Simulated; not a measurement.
# C4F8H4, a composed functional: a self-consistent calculation at fixed positions

Program: an electronic-structure code (development build), plane waves with its own PAW datasets. The cell is a known structure type with other elements put in, at an estimated volume. It was generated, and needn't be a real material.

## Input

Lengths are in Å, energies in eV and positions fractional. Keys for the starting density, mixing and convergence are left out.

```yaml
crystal:
  lattice:
    - [5.643483, 0.0, 0.0]
    - [0.0, 6.484682, 0.0]
    - [-2.525853, 0.0, 5.295546]
  atoms:
    - { symbol: C, position: [0.15, 0.99, 0.0] }
    - { symbol: C, position: [0.85, 0.49, 0.5] }
    - { symbol: C, position: [0.85, 0.01, 0.0] }
    - { symbol: C, position: [0.15, 0.51, 0.5] }
    - { symbol: F, position: [0.17, 0.1, 0.83] }
    - { symbol: F, position: [0.83, 0.6, 0.67] }
    - { symbol: F, position: [0.83, 0.9, 0.17] }
    - { symbol: F, position: [0.17, 0.4, 0.33] }
    - { symbol: F, position: [0.32, 0.88, 0.2] }
    - { symbol: F, position: [0.68, 0.38, 0.3] }
    - { symbol: F, position: [0.68, 0.12, 0.8] }
    - { symbol: F, position: [0.32, 0.62, 0.7] }
    - { symbol: H, position: [0.43, 0.12, 0.81] }
    - { symbol: H, position: [0.57, 0.62, 0.69] }
    - { symbol: H, position: [0.57, 0.88, 0.19] }
    - { symbol: H, position: [0.43, 0.38, 0.31] }
kpoints:
  mp_grid: { grid: [4, 3, 4], shift: [0.0, 0.0, 0.5] }
magnetization:
  spin_polarized: false
scf:
  occupations: { method: fermi_dirac, width: 0.0183 }
  lower_state_search: "off"
hamiltonian:
  pseudopotentials: { kind: paw }
  xc: { exchange: b88, correlation: lyp }
basis:
  ecutwfc: 420
```

## Result

- Free energy: -7524.5500 eV per cell, -470.2844 eV per atom (its zero depends on the PAW datasets)
- Energy extrapolated to zero smearing: -7524.5488 eV per cell
- Valence electrons: 76
- k-points at the start of the run: 16
- Spin: not polarised

Electrons near each atom are the smooth valence density's integral over a sphere (radii in Å: C 1.06, F 0.96, H 0.66). The spheres may overlap, only waves up to 11 Å⁻¹ are summed, and the values aren't ionic charges.

| Atom | Electrons |
|---|---|
| C 1 | 5.08 |
| C 2 | 5.08 |
| C 3 | 5.08 |
| C 4 | 5.08 |
| F 5 | 6.91 |
| F 6 | 6.91 |
| F 7 | 6.91 |
| F 8 | 6.91 |
| F 9 | 6.81 |
| F 10 | 6.81 |
| F 11 | 6.81 |
| F 12 | 6.81 |
| H 13 | 0.53 |
| H 14 | 0.53 |
| H 15 | 0.53 |
| H 16 | 0.53 |

Long-wave Fourier components of the smooth valence density, as its integral over the cell times exp(-iG·r), in electrons:

| h k l | d, Å | Re | Im |
|---|---|---|---|
| 1 0 0 | 5.094 | 6.00 | 0.00 |
| 0 1 1 | 4.102 | 26.5 | 0.00 |
| 0 1 -1 | 4.102 | 26.5 | 0.00 |
| 1 1 0 | 4.006 | 2.18 | 0.00 |
| 1 -1 0 | 4.006 | -2.18 | 0.00 |
| 1 1 -1 | 3.891 | 7.34 | 0.00 |
| 1 -1 -1 | 3.891 | 7.34 | 0.00 |
| 0 2 0 | 3.242 | 17.3 | 0.00 |
| 1 0 -2 | 2.919 | 3.25 | 0.00 |
| 1 1 1 | 2.775 | 6.75 | 0.00 |
| 1 -1 1 | 2.775 | 6.75 | 0.00 |
| 0 2 1 | 2.765 | 37.9 | 0.00 |
| 0 2 -1 | 2.765 | -37.9 | 0.00 |
| 1 2 0 | 2.735 | 6.93 | 0.00 |

This state isn't known to be the ground state.
